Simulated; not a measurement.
# Li6Pb2, PBE with spin-orbit coupling: a self-consistent calculation at fixed positions

Program: an electronic-structure code (development build), plane waves with its own PAW datasets. The cell is a crystal's, with a point defect. It was generated, and needn't be a real material.

## Input

Lengths are in Å, energies in eV and positions fractional. Keys for the starting density, mixing and convergence are left out.

```yaml
crystal:
  lattice:
    - [-3.330492, 0.003021, 3.339371]
    - [3.345633, -0.018691, 3.354511]
    - [-0.021712, 6.7686, -0.01567]
  atoms:
    - { symbol: Li, position: [0.018232, 0.998796, 0.999447] }
    - { symbol: Pb, position: [0.512318, 0.497179, 0.499928] }
    - { symbol: Li, position: [0.991817, 0.987079, 0.50265] }
    - { symbol: Li, position: [0.499827, 0.500205, 0.006529] }
    - { symbol: Li, position: [0.002778, 0.50258, 0.252334] }
    - { symbol: Pb, position: [0.50292, 0.003037, 0.752245] }
    - { symbol: Li, position: [0.010361, 0.50937, 0.731243] }
    - { symbol: Li, position: [0.502118, 0.007005, 0.249348] }
kpoints:
  mp_grid: { grid: [4, 4, 3], shift: [0.0, 0.5, 0.5] }
magnetization:
  noncollinear: true
  spin_orbit: true
scf:
  occupations: { method: fermi_dirac }
hamiltonian:
  pseudopotentials: { kind: paw_fr }
  xc: pbe
basis:
  ecutwfc: 420
```

## Result

- Free energy: -25119.6433 eV per cell, -3139.9554 eV per atom (its zero depends on the PAW datasets)
- Energy extrapolated to zero smearing: -25119.5996 eV per cell
- Valence electrons: 46
- k-points at the start of the run: 24
- Spin: spinor wavefunctions, with every site's spin moment under 0.01 μB

Electrons near each atom are the smooth valence density's integral over a sphere (radii in Å: Li 1.40, Pb 1.40). The spheres may overlap, only waves up to 11 Å⁻¹ are summed, and the values aren't ionic charges.

| Atom | Electrons |
|---|---|
| Li 1 | 2.63 |
| Pb 2 | 12.22 |
| Li 3 | 2.62 |
| Li 4 | 2.58 |
| Li 5 | 2.64 |
| Pb 6 | 12.21 |
| Li 7 | 2.64 |
| Li 8 | 2.59 |

Long-wave Fourier components of the smooth valence density, as its integral over the cell times exp(-iG·r), in electrons:

| h k l | d, Å | Re | Im |
|---|---|---|---|
| 0 0 1 | 6.768 | -9.68 | 9.43 |
| 0 1 0 | 4.738 | -0.01 | -0.11 |
| 1 0 0 | 4.716 | -16.4 | 0.70 |
| 0 1 -1 | 3.896 | 7.83 | -7.54 |
| 1 0 1 | 3.872 | 6.82 | -8.28 |
| 1 0 -1 | 3.867 | 6.91 | 6.13 |
| 0 1 1 | 3.867 | 7.77 | 7.49 |
| 0 0 2 | 3.384 | 0.04 | -0.35 |
| 1 1 0 | 3.347 | -0.02 | 0.29 |
| 1 -1 0 | 3.338 | -0.05 | -1.13 |
| 1 1 -1 | 3.006 | -5.21 | 5.70 |
| 1 -1 1 | 3.001 | -5.60 | -5.18 |
| 1 1 1 | 2.995 | -5.87 | -5.71 |
| 1 -1 -1 | 2.986 | -5.44 | 6.23 |

This state isn't known to be the ground state.
